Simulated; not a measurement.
# K4InP2, a composed functional: a self-consistent calculation at fixed positions

Program: an electronic-structure code (development build), plane waves with its own PAW datasets. The cell is a known structure type with other elements put in, at an estimated volume. It was generated, and needn't be a real material.

## Input

Lengths are in Å, energies in eV and positions fractional. Keys for the starting density, mixing and convergence are left out.

```yaml
crystal:
  lattice:
    - [2.833797, 4.90828, 0.0]
    - [-2.833797, 4.90828, 0.0]
    - [0.0, -3.272183, 8.986929]
  atoms:
    - { symbol: K, position: [0.3891, 0.3891, 0.1673] }
    - { symbol: K, position: [0.6109, 0.6109, 0.8327] }
    - { symbol: In, position: [0.0, 0.0, 0.0] }
    - { symbol: P, position: [0.0883, 0.0883, 0.2649] }
    - { symbol: P, position: [0.9117, 0.9117, 0.7351] }
    - { symbol: K, position: [0.208, 0.208, 0.624] }
    - { symbol: K, position: [0.792, 0.792, 0.376] }
kpoints:
  mp_grid: { grid: [3, 3, 1], shift: [0, 0, 0] }
magnetization:
  spin_polarized: false
scf:
  occupations: { method: gaussian, width: 0.0139 }
hamiltonian:
  pseudopotentials: { kind: paw }
  xc:
    exchange: hjs_pbesol
    correlation: pbesol
    exx: { coeff: 0.294, omega: 0.26 }
basis:
  ecutwfc: 420
```

## Result

The hybrid ran on the mesh above. Its free energy and density were then corrected to a 4×4×2 mesh, by adding the change that a PBEsol run showed between the two meshes.

- Free energy: -13144.9869 eV per cell, -1877.8553 eV per atom (its zero depends on the PAW datasets)
- Valence electrons: 59
- k-points at the start of the run: 4
- Spin: not polarised

Electrons near each atom are the smooth valence density's integral over a sphere (radii in Å: K 1.40, In 1.40, P 1.39). The spheres may overlap, only waves up to 11 Å⁻¹ are summed, and the values aren't ionic charges.

| Atom | Electrons |
|---|---|
| K 1 | 7.84 |
| K 2 | 7.84 |
| In 3 | 11.61 |
| P 4 | 4.37 |
| P 5 | 4.37 |
| K 6 | 7.83 |
| K 7 | 7.83 |

Long-wave Fourier components of the smooth valence density, as its integral over the cell times exp(-iG·r), in electrons:

| h k l | d, Å | Re | Im |
|---|---|---|---|
| 0 0 1 | 8.987 | 7.68 | 0.00 |
| 1 1 -1 | 4.829 | 9.45 | 0.00 |
| 0 1 0 | 4.829 | 9.43 | 0.00 |
| 1 0 0 | 4.829 | 9.43 | 0.00 |
| 1 1 0 | 4.612 | 3.88 | 0.00 |
| 0 1 -1 | 4.612 | 3.86 | 0.00 |
| 1 0 -1 | 4.612 | 3.86 | 0.00 |
| 0 0 2 | 4.494 | -3.56 | 0.00 |
| 0 1 1 | 3.968 | 0.14 | 0.00 |
| 1 0 1 | 3.968 | 0.14 | 0.00 |
| 1 1 -2 | 3.968 | 0.15 | 0.00 |
| 0 1 -2 | 3.630 | 26.2 | 0.00 |
| 1 0 -2 | 3.630 | 26.2 | 0.00 |
| 1 1 1 | 3.630 | 26.2 | 0.00 |

This state isn't known to be the ground state.
